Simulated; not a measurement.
# Cs2PdC2, a composed functional: a self-consistent calculation at fixed positions

Program: an electronic-structure code (development build), plane waves with its own PAW datasets. The cell is strained, with displaced atoms. It was generated, and needn't be a real material.

## Input

Lengths are in Å, energies in eV and positions fractional. Keys for the starting density, mixing and convergence are left out.

```yaml
crystal:
  lattice:
    - [2.931243, 4.971733, 0.009091]
    - [-2.933433, 4.972997, 0.028353]
    - [-0.018146, 0.020365, 5.433555]
  atoms:
    - { symbol: Cs, position: [0.337264, 0.336262, 0.253715] }
    - { symbol: Cs, position: [0.675315, 0.668838, 0.733732] }
    - { symbol: Pd, position: [0.992262, 0.993216, 0.003983] }
    - { symbol: C, position: [0.005602, 0.001732, 0.370325] }
    - { symbol: C, position: [0.991536, 0.008054, 0.621726] }
kpoints:
  mp_grid: { grid: [4, 4, 4], shift: [0.5, 0.0, 0.0] }
magnetization:
  spin_polarized: false
scf:
  occupations: { method: methfessel_paxton, width: 0.1129 }
  lower_state_search: "off"
hamiltonian:
  pseudopotentials: { kind: paw }
  xc: { exchange: r2scan, correlation: pbesol }
basis:
  ecutwfc: 500
```

## Result

- Free energy: -18890.8565 eV per cell, -3778.1713 eV per atom (its zero depends on the PAW datasets)
- Energy extrapolated to zero smearing: -18890.8565 eV per cell
- Valence electrons: 44
- k-points at the start of the run: 32
- Spin: not polarised

Electrons near each atom are the smooth valence density's integral over a sphere (radii in Å: Cs 1.40, Pd 1.40, C 1.06). The spheres may overlap, only waves up to 11 Å⁻¹ are summed, and the values aren't ionic charges.

| Atom | Electrons |
|---|---|
| Cs 1 | 6.69 |
| Cs 2 | 6.69 |
| Pd 3 | 17.51 |
| C 4 | 4.03 |
| C 5 | 3.98 |

Long-wave Fourier components of the smooth valence density, as its integral over the cell times exp(-iG·r), in electrons:

| h k l | d, Å | Re | Im |
|---|---|---|---|
| 0 0 1 | 5.433 | 10.1 | -0.55 |
| 0 1 0 | 5.053 | 16.5 | 0.54 |
| 1 0 0 | 5.051 | 16.6 | 1.04 |
| 1 1 0 | 4.972 | 16.3 | 1.57 |
| 0 1 1 | 3.718 | 2.44 | 0.10 |
| 1 0 -1 | 3.703 | 17.3 | 0.45 |
| 1 0 1 | 3.696 | 2.12 | 0.17 |
| 0 1 -1 | 3.683 | 16.9 | 0.72 |
| 1 1 1 | 3.682 | 16.9 | 0.77 |
| 1 1 -1 | 3.655 | 2.52 | 2.38 |
| 1 -1 0 | 2.932 | 21.5 | 0.11 |
| 1 2 0 | 2.886 | 20.9 | 0.89 |
| 2 1 0 | 2.885 | 20.9 | 1.00 |
| 0 0 2 | 2.717 | 6.08 | -0.94 |

This state isn't known to be the ground state.
